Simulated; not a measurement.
# Ni3Gd, r2SCAN: a self-consistent calculation at fixed positions

Program: an electronic-structure code (development build), plane waves with its own PAW datasets. The cell is a known structure type with other elements put in, at an estimated volume. It was generated, and needn't be a real material.

## Input

Lengths are in Å, energies in eV and positions fractional. Keys for the starting density, mixing and convergence are left out.

```yaml
crystal:
  lattice:
    - [3.874314, 0.0, 0.0]
    - [0.0, 3.874314, 0.0]
    - [0.0, 0.0, 3.874314]
  atoms:
    - { symbol: Ni, position: [0.0, 0.5, 0.5] }
    - { symbol: Ni, position: [0.5, 0.0, 0.5] }
    - { symbol: Ni, position: [0.5, 0.5, 0.0] }
    - { symbol: Gd, position: [0.0, 0.0, 0.0] }
kpoints:
  mp_grid: { grid: [5, 5, 5], shift: [0.0, 0.0, 0.0] }
magnetization:
  spin_polarized: false
scf:
  occupations: { method: fermi_dirac }
  lower_state_search: standard
hamiltonian:
  pseudopotentials: { kind: paw }
  xc: r2scan
basis:
  ecutwfc: 500
```

## Result

- Free energy: -26874.1421 eV per cell, -6718.5355 eV per atom (its zero depends on the PAW datasets)
- Energy extrapolated to zero smearing: -26873.9635 eV per cell
- Valence electrons: 72
- k-points at the start of the run: 63 (the crystal's symmetry wasn't imposed)
- Spin: not polarised

Electrons near each atom are the smooth valence density's integral over a sphere (radii in Å: Ni 1.38, Gd 1.40). The spheres may overlap, only waves up to 11 Å⁻¹ are summed, and the values aren't ionic charges.

| Atom | Electrons |
|---|---|
| Ni 1 | 17.66 |
| Ni 2 | 17.66 |
| Ni 3 | 17.66 |
| Gd 4 | 16.12 |

Long-wave Fourier components of the smooth valence density, as its integral over the cell times exp(-iG·r), in electrons:

| h k l | d, Å | Re | Im |
|---|---|---|---|
| 0 0 1 | 3.874 | -2.45 | 0.00 |
| 0 1 0 | 3.874 | -2.45 | 0.00 |
| 1 0 0 | 3.874 | -2.45 | 0.00 |
| 0 1 1 | 2.740 | -3.35 | 0.00 |
| 0 1 -1 | 2.740 | -3.35 | 0.00 |
| 1 0 1 | 2.740 | -3.35 | 0.00 |
| 1 0 -1 | 2.740 | -3.35 | 0.00 |
| 1 1 0 | 2.740 | -3.35 | 0.00 |
| 1 -1 0 | 2.740 | -3.35 | 0.00 |
| 1 1 1 | 2.237 | 41.9 | 0.00 |
| 1 1 -1 | 2.237 | 41.9 | 0.00 |
| 1 -1 1 | 2.237 | 41.9 | 0.00 |
| 1 -1 -1 | 2.237 | 41.9 | 0.00 |
| 0 0 2 | 1.937 | 36.9 | 0.00 |

This state isn't known to be the ground state.
